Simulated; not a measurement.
# Ag2AsKO4, PBE: a self-consistent calculation at fixed positions

Program: an electronic-structure code (development build), plane waves with its own PAW datasets. The cell is strained, with displaced atoms. It was generated, and needn't be a real material.

## Input

Lengths are in Å, energies in eV and positions fractional. Keys for the starting density, mixing and convergence are left out.

```yaml
crystal:
  lattice:
    - [-3.012583, 3.01337, 3.61748]
    - [3.013968, -3.011785, 3.617313]
    - [3.0152, 3.014402, -3.616158]
  atoms:
    - { symbol: Ag, position: [0.244709, 0.752032, 0.494888] }
    - { symbol: Ag, position: [0.745768, 0.254313, 0.496483] }
    - { symbol: As, position: [0.997517, 0.007785, 0.001166] }
    - { symbol: K, position: [0.500181, 0.493272, 0.974764] }
    - { symbol: O, position: [0.035984, 0.698659, 0.001578] }
    - { symbol: O, position: [0.292584, 0.299259, 0.319399] }
    - { symbol: O, position: [0.699554, 0.032622, 0.001333] }
    - { symbol: O, position: [0.971687, 0.949092, 0.662502] }
kpoints:
  mp_grid: { grid: [4, 4, 4], shift: [0.5, 0.5, 0.5] }
magnetization:
  spin_polarized: false
scf:
  occupations: { method: fermi_dirac }
  lower_state_search: "off"
hamiltonian:
  pseudopotentials: { kind: paw }
  xc: pbe
basis:
  ecutwfc: 420
```

## Result

- Free energy: -23842.6914 eV per cell, -2980.3364 eV per atom (its zero depends on the PAW datasets)
- Energy extrapolated to zero smearing: -23842.6904 eV per cell
- Valence electrons: 86
- k-points at the start of the run: 32
- Spin: not polarised

Electrons near each atom are the smooth valence density's integral over a sphere (radii in Å: Ag 1.40, As 1.40, K 1.40, O 0.95). The spheres may overlap, only waves up to 11 Å⁻¹ are summed, and the values aren't ionic charges.

| Atom | Electrons |
|---|---|
| Ag 1 | 17.90 |
| Ag 2 | 17.85 |
| As 3 | 16.54 |
| K 4 | 7.83 |
| O 5 | 5.65 |
| O 6 | 5.75 |
| O 7 | 5.72 |
| O 8 | 5.70 |

Long-wave Fourier components of the smooth valence density, as its integral over the cell times exp(-iG·r), in electrons:

| h k l | d, Å | Re | Im |
|---|---|---|---|
| 0 1 0 | 4.633 | 12.2 | -0.26 |
| 1 0 0 | 4.632 | 12.9 | -0.14 |
| 1 0 -1 | 4.631 | 12.4 | 1.17 |
| 0 1 -1 | 4.630 | 13.1 | -0.25 |
| 0 0 1 | 4.265 | -6.94 | -0.26 |
| 1 -1 0 | 4.261 | -7.32 | -1.52 |
| 1 1 -1 | 3.617 | -13.8 | -0.49 |
| 1 -1 -1 | 3.015 | 30.7 | 0.80 |
| 1 -1 1 | 3.014 | 32.1 | 3.16 |
| 1 1 0 | 2.759 | 37.0 | 12.9 |
| 1 1 -2 | 2.758 | 37.0 | 9.56 |
| 2 0 -1 | 2.758 | 36.8 | -12.3 |
| 0 2 -1 | 2.758 | 37.7 | -15.4 |
| 0 1 1 | 2.528 | 1.57 | 6.86 |

This state isn't known to be the ground state.
